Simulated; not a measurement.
# TmInRu4, PBE: a self-consistent calculation at fixed positions

Program: an electronic-structure code (development build), plane waves with its own PAW datasets. The cell is a known structure type with other elements put in, at an estimated volume. It was generated, and needn't be a real material.

## Input

Lengths are in Å, energies in eV and positions fractional. Keys for the starting density, mixing and convergence are left out.

```yaml
crystal:
  lattice:
    - [0.0, 3.598365, 3.598365]
    - [3.598365, 0.0, 3.598365]
    - [3.598365, 3.598365, 0.0]
  atoms:
    - { symbol: Tm, position: [0.75, 0.75, 0.75] }
    - { symbol: In, position: [0.0, 0.0, 0.0] }
    - { symbol: Ru, position: [0.37437, 0.37437, 0.37437] }
    - { symbol: Ru, position: [0.87689, 0.37437, 0.37437] }
    - { symbol: Ru, position: [0.37437, 0.37437, 0.87689] }
    - { symbol: Ru, position: [0.37437, 0.87689, 0.37437] }
kpoints:
  mp_grid: { grid: [4, 4, 4], shift: [0.0, 0.0, 0.0] }
magnetization:
  spin_polarized: false
scf:
  occupations: { method: fermi_dirac }
  lower_state_search: "off"
hamiltonian:
  pseudopotentials: { kind: paw }
  xc: pbe
basis:
  ecutwfc: 420
```

## Result

- Free energy: -42023.3713 eV per cell, -7003.8952 eV per atom (its zero depends on the PAW datasets)
- Energy extrapolated to zero smearing: -42023.1257 eV per cell
- Valence electrons: 100
- k-points at the start of the run: 8
- Spin: not polarised

Electrons near each atom are the smooth valence density's integral over a sphere (radii in Å: Tm 1.40, In 1.40, Ru 1.40). The spheres may overlap, only waves up to 11 Å⁻¹ are summed, and the values aren't ionic charges.

| Atom | Electrons |
|---|---|
| Tm 1 | 21.17 |
| In 2 | 11.67 |
| Ru 3 | 15.53 |
| Ru 4 | 15.53 |
| Ru 5 | 15.53 |
| Ru 6 | 15.53 |

Long-wave Fourier components of the smooth valence density, as its integral over the cell times exp(-iG·r), in electrons:

| h k l | d, Å | Re | Im |
|---|---|---|---|
| 0 0 1 | 4.155 | -7.44 | 1.11 |
| 0 1 0 | 4.155 | -7.44 | 1.11 |
| 1 0 0 | 4.155 | -7.44 | 1.11 |
| 1 1 1 | 4.155 | -7.44 | -1.11 |
| 0 1 1 | 3.598 | -9.01 | 0.00 |
| 1 0 1 | 3.598 | -9.01 | 0.00 |
| 1 1 0 | 3.598 | -9.01 | 0.00 |
| 0 1 -1 | 2.544 | 20.5 | 0.00 |
| 1 0 -1 | 2.544 | 20.5 | 0.00 |
| 1 1 2 | 2.544 | 20.5 | 0.00 |
| 1 2 1 | 2.544 | 20.5 | 0.00 |
| 1 -1 0 | 2.544 | 20.5 | 0.00 |
| 2 1 1 | 2.544 | 20.5 | 0.00 |
| 0 1 2 | 2.170 | 14.6 | -21.7 |

This state isn't known to be the ground state.
